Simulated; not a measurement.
# Al2HgSe4, r2SCAN: a self-consistent calculation at fixed positions

Program: an electronic-structure code (development build), plane waves with its own PAW datasets. The cell is strained, with displaced atoms. It was generated, and needn't be a real material.

## Input

Lengths are in Å, energies in eV and positions fractional. Keys for the starting density, mixing and convergence are left out.

```yaml
crystal:
  lattice:
    - [-0.006326, 5.670483, -0.071117]
    - [5.579587, -0.006326, 0.034304]
    - [2.754358, 2.898985, -5.123402]
  atoms:
    - { symbol: Al, position: [0.739626, 0.246694, 0.517901] }
    - { symbol: Hg, position: [0.00369, 0.016098, 0.995419] }
    - { symbol: Se, position: [0.372839, 0.397, 0.713565] }
    - { symbol: Se, position: [0.590963, 0.136438, 0.280511] }
    - { symbol: Se, position: [0.86506, 0.865763, 0.735569] }
    - { symbol: Se, position: [0.144919, 0.595311, 0.278661] }
    - { symbol: Al, position: [0.510863, 0.517148, 0.988586] }
kpoints:
  mp_grid: { grid: [4, 4, 4], shift: [0.0, 0.0, 0.0] }
magnetization:
  spin_polarized: false
scf:
  occupations: { method: gaussian, width: 0.0366 }
  lower_state_search: "off"
hamiltonian:
  pseudopotentials: { kind: paw }
  xc: r2scan
basis:
  ecutwfc: 500
```

## Result

- Free energy: -36825.6902 eV per cell, -5260.8129 eV per atom (its zero depends on the PAW datasets)
- Energy extrapolated to zero smearing: -36825.6902 eV per cell
- Valence electrons: 90
- k-points at the start of the run: 36
- Spin: not polarised

Electrons near each atom are the smooth valence density's integral over a sphere (radii in Å: Al 1.40, Hg 1.40, Se 1.40). The spheres may overlap, only waves up to 11 Å⁻¹ are summed, and the values aren't ionic charges.

| Atom | Electrons |
|---|---|
| Al 1 | 2.49 |
| Hg 2 | 18.79 |
| Se 3 | 15.34 |
| Se 4 | 15.26 |
| Se 5 | 15.35 |
| Se 6 | 15.25 |
| Al 7 | 2.47 |

Long-wave Fourier components of the smooth valence density, as its integral over the cell times exp(-iG·r), in electrons:

| h k l | d, Å | Re | Im |
|---|---|---|---|
| 0 0 1 | 5.104 | 7.16 | 0.75 |
| 1 0 1 | 5.011 | 12.9 | 3.16 |
| 0 1 0 | 4.921 | 10.7 | -3.62 |
| 1 0 0 | 4.903 | 11.2 | -1.77 |
| 0 1 1 | 4.870 | 12.3 | 2.65 |
| 1 -1 0 | 3.981 | 15.9 | 3.45 |
| 1 1 1 | 3.973 | 15.1 | -7.66 |
| 1 -1 1 | 3.180 | 13.2 | 44.6 |
| 1 1 2 | 3.149 | 15.1 | -44.2 |
| 1 1 0 | 3.121 | 11.6 | 42.9 |
| 1 -1 -1 | 3.099 | 15.7 | -42.5 |
| 1 0 2 | 2.951 | 12.8 | 3.24 |
| 0 1 -1 | 2.921 | 16.9 | -0.62 |
| 0 1 2 | 2.889 | 13.5 | 0.98 |

This state isn't known to be the ground state.
